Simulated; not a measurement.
# V5O7, PBE: a self-consistent calculation at fixed positions

Program: an electronic-structure code (development build), plane waves with its own PAW datasets. The system is an isolated atom, molecule or cluster in a periodic box.

## Input

Lengths are in Å, energies in eV and positions fractional. Keys for the starting density, mixing and convergence are left out.

```yaml
crystal:
  lattice:
    - [15.337873, 0.0, 0.0]
    - [0.0, 15.337873, 0.0]
    - [0.0, 0.0, 15.337873]
  atoms:
    - { symbol: V, position: [0.5, 0.5, 0.5] }
    - { symbol: O, position: [0.50614129, 0.633433487, 0.50614129] }
    - { symbol: O, position: [0.49385871, 0.366566513, 0.49385871] }
    - { symbol: O, position: [0.50614129, 0.50614129, 0.633433487] }
    - { symbol: O, position: [0.49385871, 0.49385871, 0.366566513] }
    - { symbol: O, position: [0.633433487, 0.50614129, 0.50614129] }
    - { symbol: V, position: [0.639574777, 0.639574777, 0.5] }
    - { symbol: V, position: [0.639574777, 0.5, 0.639574777] }
    - { symbol: V, position: [0.5, 0.360425223, 0.360425223] }
    - { symbol: O, position: [0.633433487, 0.354283932, 0.354283932] }
    - { symbol: V, position: [0.5, 0.639574777, 0.639574777] }
    - { symbol: O, position: [0.366566513, 0.49385871, 0.49385871] }
kpoints:
  mp_grid: { grid: [1, 1, 1], shift: [0.0, 0.0, 0.0] }
magnetization:
  spin_polarized: false
scf:
  occupations: { method: gaussian, width: 0.0115 }
  lower_state_search: "off"
hamiltonian:
  pseudopotentials: { kind: paw }
  xc: pbe
total_charge: 1
basis:
  ecutwfc: 420
```

## Result

- Free energy: -18512.5294 eV per cell, -1542.7108 eV per atom (its zero depends on the PAW datasets)
- Energy extrapolated to zero smearing: -18512.5233 eV per cell
- Valence electrons: 106
- k-points at the start of the run: 1
- Spin: not polarised

Electrons near each atom are the smooth valence density's integral over a sphere (radii in Å: V 1.40, O 0.95). The spheres may overlap, only waves up to 11 Å⁻¹ are summed, and the values aren't ionic charges.

| Atom | Electrons |
|---|---|
| V 1 | 12.43 |
| O 2 | 5.56 |
| O 3 | 5.44 |
| O 4 | 5.56 |
| O 5 | 5.44 |
| O 6 | 5.56 |
| V 7 | 11.83 |
| V 8 | 11.83 |
| V 9 | 11.84 |
| O 10 | 5.29 |
| V 11 | 11.82 |
| O 12 | 5.30 |

Long-wave Fourier components of the smooth valence density, as its integral over the cell times exp(-iG·r), in electrons:

| h k l | d, Å | Re | Im |
|---|---|---|---|
| 0 0 1 | 15.338 | -84.7 | 4.69 |
| 0 1 0 | 15.338 | -84.7 | 4.69 |
| 1 0 0 | 15.338 | -89.3 | 23.5 |
| 0 1 1 | 10.845 | 49.4 | -12.7 |
| 0 1 -1 | 10.845 | 86.8 | 0.00 |
| 1 0 1 | 10.845 | 66.7 | -20.8 |
| 1 0 -1 | 10.845 | 75.2 | -15.0 |
| 1 1 0 | 10.845 | 66.7 | -20.8 |
| 1 -1 0 | 10.845 | 75.2 | -15.0 |
| 1 1 1 | 8.855 | -28.9 | 18.0 |
| 1 1 -1 | 8.855 | -73.7 | 16.5 |
| 1 -1 1 | 8.855 | -73.7 | 16.5 |
| 1 -1 -1 | 8.855 | -50.7 | 2.08 |
| 0 0 2 | 7.669 | 38.1 | -6.10 |

This state isn't known to be the ground state.
